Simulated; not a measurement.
# Na4Zn2B2O8, a composed functional: a self-consistent calculation at fixed positions

Program: an electronic-structure code (development build), plane waves with its own PAW datasets. The cell is a known structure type with other elements put in, then strained and with its atoms displaced. It was generated, and needn't be a real material.

## Input

Lengths are in Å, energies in eV and positions fractional. Keys for the starting density, mixing and convergence are left out.

```yaml
crystal:
  lattice:
    - [6.830265, 0.150471, -0.113785]
    - [0.116604, 5.221897, -0.087845]
    - [-0.093836, -0.084811, 5.243184]
  atoms:
    - { symbol: Na, position: [0.743287, 0.697784, 0.996589] }
    - { symbol: Na, position: [0.246265, 0.309772, 0.502999] }
    - { symbol: Na, position: [0.506462, 0.16841, 0.000916] }
    - { symbol: Na, position: [0.002896, 0.825917, 0.498072] }
    - { symbol: Zn, position: [0.999717, 0.197269, 0.995367] }
    - { symbol: Zn, position: [0.505557, 0.804965, 0.499967] }
    - { symbol: B, position: [0.24692, 0.687602, 0.001727] }
    - { symbol: B, position: [0.743002, 0.316199, 0.501118] }
    - { symbol: O, position: [0.728276, 0.601004, 0.433249] }
    - { symbol: O, position: [0.230749, 0.392405, 0.936303] }
    - { symbol: O, position: [0.554386, 0.159643, 0.437135] }
    - { symbol: O, position: [0.054774, 0.850657, 0.931031] }
    - { symbol: O, position: [0.937323, 0.216343, 0.359128] }
    - { symbol: O, position: [0.434925, 0.781533, 0.858795] }
    - { symbol: O, position: [0.292872, 0.693041, 0.299182] }
    - { symbol: O, position: [0.785256, 0.311133, 0.80266] }
kpoints:
  mp_grid: { grid: [3, 4, 4], shift: [0.5, 0.5, 0.0] }
magnetization:
  spin_polarized: false
scf:
  occupations: { method: fermi_dirac }
  lower_state_search: "off"
hamiltonian:
  pseudopotentials: { kind: paw }
  xc:
    exchange: { pbe: { weight: 1.0, kappa: 0.625, mu: 0.1766 } }
    correlation: pbe
total_charge: 2
basis:
  ecutwfc: 420
```

## Result

- Free energy: -17344.6150 eV per cell, -1084.0384 eV per atom (its zero depends on the PAW datasets)
- Energy extrapolated to zero smearing: -17344.3564 eV per cell
- Valence electrons: 112
- k-points at the start of the run: 24
- Spin: not polarised

Electrons near each atom are the smooth valence density's integral over a sphere (radii in Å: Na 1.40, Zn 1.40, B 1.15, O 0.95). The spheres may overlap, only waves up to 11 Å⁻¹ are summed, and the values aren't ionic charges.

| Atom | Electrons |
|---|---|
| Na 1 | 8.43 |
| Na 2 | 8.42 |
| Na 3 | 8.46 |
| Na 4 | 8.43 |
| Zn 5 | 12.11 |
| Zn 6 | 12.07 |
| B 7 | 3.74 |
| B 8 | 3.80 |
| O 9 | 5.64 |
| O 10 | 5.58 |
| O 11 | 5.60 |
| O 12 | 5.63 |
| O 13 | 5.57 |
| O 14 | 5.58 |
| O 15 | 5.60 |
| O 16 | 5.61 |

Long-wave Fourier components of the smooth valence density, as its integral over the cell times exp(-iG·r), in electrons:

| h k l | d, Å | Re | Im |
|---|---|---|---|
| 1 0 0 | 6.822 | -0.54 | 0.53 |
| 0 0 1 | 5.239 | 0.06 | 0.55 |
| 0 1 0 | 5.216 | 2.95 | -0.10 |
| 1 1 0 | 4.234 | -0.60 | -9.67 |
| 1 0 -1 | 4.224 | 9.81 | -0.18 |
| 1 0 1 | 4.090 | 7.76 | -0.71 |
| 1 -1 0 | 4.059 | 1.06 | 9.75 |
| 0 1 -1 | 3.757 | -0.04 | -8.62 |
| 0 1 1 | 3.639 | 1.27 | -8.38 |
| 2 0 0 | 3.411 | 11.5 | 0.41 |
| 1 1 -1 | 3.370 | 0.33 | 0.16 |
| 1 1 1 | 3.220 | 3.43 | -1.26 |
| 1 -1 1 | 3.216 | 2.82 | 0.06 |
| 1 -1 -1 | 3.201 | -0.08 | 0.51 |

This state isn't known to be the ground state.
